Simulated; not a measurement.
# F6ZrV, PBE with spin-orbit coupling: a self-consistent calculation at fixed positions

Program: an electronic-structure code (development build), plane waves with its own PAW datasets. The cell is strained, with displaced atoms. It was generated, and needn't be a real material.

## Input

Lengths are in Å, energies in eV and positions fractional. Keys for the starting density, mixing and convergence are left out.

```yaml
crystal:
  lattice:
    - [0.109099, 4.284874, 3.99864]
    - [3.996046, 0.133495, 3.974245]
    - [4.121275, 4.385708, 0.008265]
  atoms:
    - { symbol: F, position: [0.217787, 0.765011, 0.271929] }
    - { symbol: F, position: [0.246605, 0.765439, 0.750364] }
    - { symbol: F, position: [0.752315, 0.256759, 0.749455] }
    - { symbol: F, position: [0.762207, 0.227203, 0.243062] }
    - { symbol: F, position: [0.264485, 0.221514, 0.749084] }
    - { symbol: F, position: [0.719758, 0.767091, 0.24455] }
    - { symbol: Zr, position: [0.002713, 0.017848, 0.005053] }
    - { symbol: V, position: [0.479909, 0.503946, 0.480708], spin: 2, spin_axis: [-0.87519, 0.43976, -0.20163] }
kpoints:
  mp_grid: { grid: [4, 4, 4], shift: [0.0, 0.5, 0.0] }
magnetization:
  noncollinear: true
  spin_orbit: true
scf:
  occupations: { method: cold, width: 0.0699 }
hamiltonian:
  pseudopotentials: { kind: paw_fr }
  xc: pbe
basis:
  ecutwfc: 420
```

## Result

- Free energy: -11955.8033 eV per cell, -1494.4754 eV per atom (its zero depends on the PAW datasets)
- Energy extrapolated to zero smearing: -11955.8033 eV per cell
- Valence electrons: 67
- k-points at the start of the run: 64
- Spin: spinor wavefunctions
- Total spin moment of the cell: about (-2.6, 1.3, -0.6) μB

Electrons near each atom are the smooth valence density's integral over a sphere (radii in Å: F 0.96, Zr 1.40, V 1.40). The spheres may overlap, only waves up to 11 Å⁻¹ are summed, and the values aren't ionic charges. The spin moments are the program's own, under a smooth weight round each atom that overlaps its neighbours', so an atom can show some of a neighbour's spin and they needn't add up to the total.

| Atom | Electrons | Spin moment (x, y, z), μB |
|---|---|---|
| F 1 | 6.75 | -0.12, 0.06, -0.03 |
| F 2 | 6.74 | -0.07, 0.04, -0.02 |
| F 3 | 6.69 | -0.04, 0.02, -0.01 |
| F 4 | 6.85 | -0.10, 0.05, -0.02 |
| F 5 | 6.82 | -0.13, 0.06, -0.03 |
| F 6 | 6.74 | -0.12, 0.06, -0.03 |
| Zr 7 | 10.85 | -0.06, 0.03, -0.01 |
| V 8 | 12.25 | -2.07, 1.04, -0.48 |

Long-wave Fourier components of the smooth valence density, as its integral over the cell times exp(-iG·r), in electrons:

| h k l | d, Å | Re | Im |
|---|---|---|---|
| 1 1 1 | 4.801 | -0.69 | -3.43 |
| 0 0 1 | 4.790 | -2.43 | -1.39 |
| 1 0 0 | 4.641 | -1.79 | -1.37 |
| 0 1 0 | 4.603 | 1.56 | -0.48 |
| 1 0 1 | 4.263 | 29.8 | 2.53 |
| 0 1 1 | 3.999 | 29.3 | -1.64 |
| 1 1 0 | 3.982 | 29.3 | -0.78 |
| 1 1 2 | 3.003 | 2.60 | 3.90 |
| 2 1 1 | 2.922 | 2.73 | -0.55 |
| 0 1 -1 | 2.898 | 2.97 | -1.80 |
| 1 -1 0 | 2.838 | 2.77 | 0.72 |
| 1 0 -1 | 2.828 | 2.63 | 1.99 |
| 1 2 1 | 2.816 | 2.86 | -2.96 |
| 2 1 2 | 2.585 | -3.34 | -4.76 |

This state isn't known to be the ground state.
